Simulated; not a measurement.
# Cs8In12, a composed functional: a self-consistent calculation at fixed positions

Program: an electronic-structure code (development build), plane waves with its own PAW datasets. The cell is disordered. It was generated, and needn't be a real material.

## Input

Lengths are in Å, energies in eV and positions fractional. Keys for the starting density, mixing and convergence are left out.

```yaml
crystal:
  lattice:
    - [8.321437, 0.458766, -0.331972]
    - [0.041424, 9.756751, -0.235349]
    - [-0.279299, -2.638921, 10.495295]
  atoms:
    - { symbol: Cs, position: [0.447747, 0.819877, 0.795652] }
    - { symbol: Cs, position: [0.907274, 0.528774, 0.17088] }
    - { symbol: In, position: [0.527212, 0.999149, 0.543232] }
    - { symbol: In, position: [0.899885, 0.585326, 0.623599] }
    - { symbol: In, position: [0.941055, 0.448803, 0.834497] }
    - { symbol: In, position: [0.126994, 0.982371, 0.647571] }
    - { symbol: In, position: [0.430058, 0.435676, 0.279455] }
    - { symbol: In, position: [0.552184, 0.686213, 0.472932] }
    - { symbol: In, position: [0.199927, 0.684369, 0.513916] }
    - { symbol: In, position: [0.233663, 0.153527, 0.491863] }
    - { symbol: In, position: [0.085206, 0.397402, 0.422808] }
    - { symbol: In, position: [0.250115, 0.156439, 0.920377] }
    - { symbol: In, position: [0.808259, 0.886081, 0.661829] }
    - { symbol: In, position: [0.675946, 0.840421, 0.306698] }
    - { symbol: Cs, position: [0.688188, 0.198349, 0.897048] }
    - { symbol: Cs, position: [0.545404, 0.395194, 0.609068] }
    - { symbol: Cs, position: [0.332533, 0.522627, 0.983551] }
    - { symbol: Cs, position: [0.909315, 0.83066, 0.967523] }
    - { symbol: Cs, position: [0.764987, 0.177884, 0.276063] }
    - { symbol: Cs, position: [0.32672, 0.986299, 0.172922] }
kpoints:
  mp_grid: { grid: [2, 2, 2], shift: [0.5, 0.5, 0.0] }
magnetization:
  spin_polarized: false
scf:
  occupations: { method: fermi_dirac }
  lower_state_search: "off"
hamiltonian:
  pseudopotentials: { kind: paw }
  xc: { exchange: { rpbe: 0.39, pbe: 0.61 }, correlation: lyp }
basis:
  ecutwfc: 420
```

## Result

- Free energy: -112528.5047 eV per cell, -5626.4252 eV per atom (its zero depends on the PAW datasets)
- Energy extrapolated to zero smearing: -112528.2565 eV per cell
- Valence electrons: 228
- k-points at the start of the run: 4
- Spin: not polarised

Electrons near each atom are the smooth valence density's integral over a sphere (radii in Å: Cs 1.40, In 1.40). The spheres may overlap, only waves up to 11 Å⁻¹ are summed, and the values aren't ionic charges.

| Atom | Electrons |
|---|---|
| Cs 1 | 6.73 |
| Cs 2 | 6.70 |
| In 3 | 11.53 |
| In 4 | 11.48 |
| In 5 | 11.44 |
| In 6 | 11.47 |
| In 7 | 11.40 |
| In 8 | 11.54 |
| In 9 | 11.46 |
| In 10 | 11.48 |
| In 11 | 11.50 |
| In 12 | 11.40 |
| In 13 | 11.53 |
| In 14 | 11.47 |
| Cs 15 | 6.70 |
| Cs 16 | 6.72 |
| Cs 17 | 6.69 |
| Cs 18 | 6.70 |
| Cs 19 | 6.70 |
| Cs 20 | 6.70 |

Long-wave Fourier components of the smooth valence density, as its integral over the cell times exp(-iG·r), in electrons:

| h k l | d, Å | Re | Im |
|---|---|---|---|
| 0 0 1 | 10.411 | -47.4 | 15.8 |
| 0 1 0 | 9.397 | 0.31 | 9.94 |
| 1 0 0 | 8.308 | -1.72 | -6.72 |
| 0 1 -1 | 8.122 | 5.51 | -32.2 |
| 1 0 -1 | 6.707 | 9.57 | -16.9 |
| 1 1 0 | 6.355 | -38.5 | -6.39 |
| 1 0 1 | 6.300 | 7.01 | 25.2 |
| 0 1 1 | 6.208 | -9.21 | -5.72 |
| 1 -1 0 | 6.101 | 5.36 | 1.10 |
| 1 1 -1 | 6.073 | 5.03 | 7.12 |
| 1 -1 1 | 5.575 | 17.7 | -17.5 |
| 0 0 2 | 5.205 | 17.8 | 3.62 |
| 0 1 -2 | 5.168 | -23.0 | 15.7 |
| 1 -1 -1 | 5.000 | -23.8 | -4.56 |

This state isn't known to be the ground state.
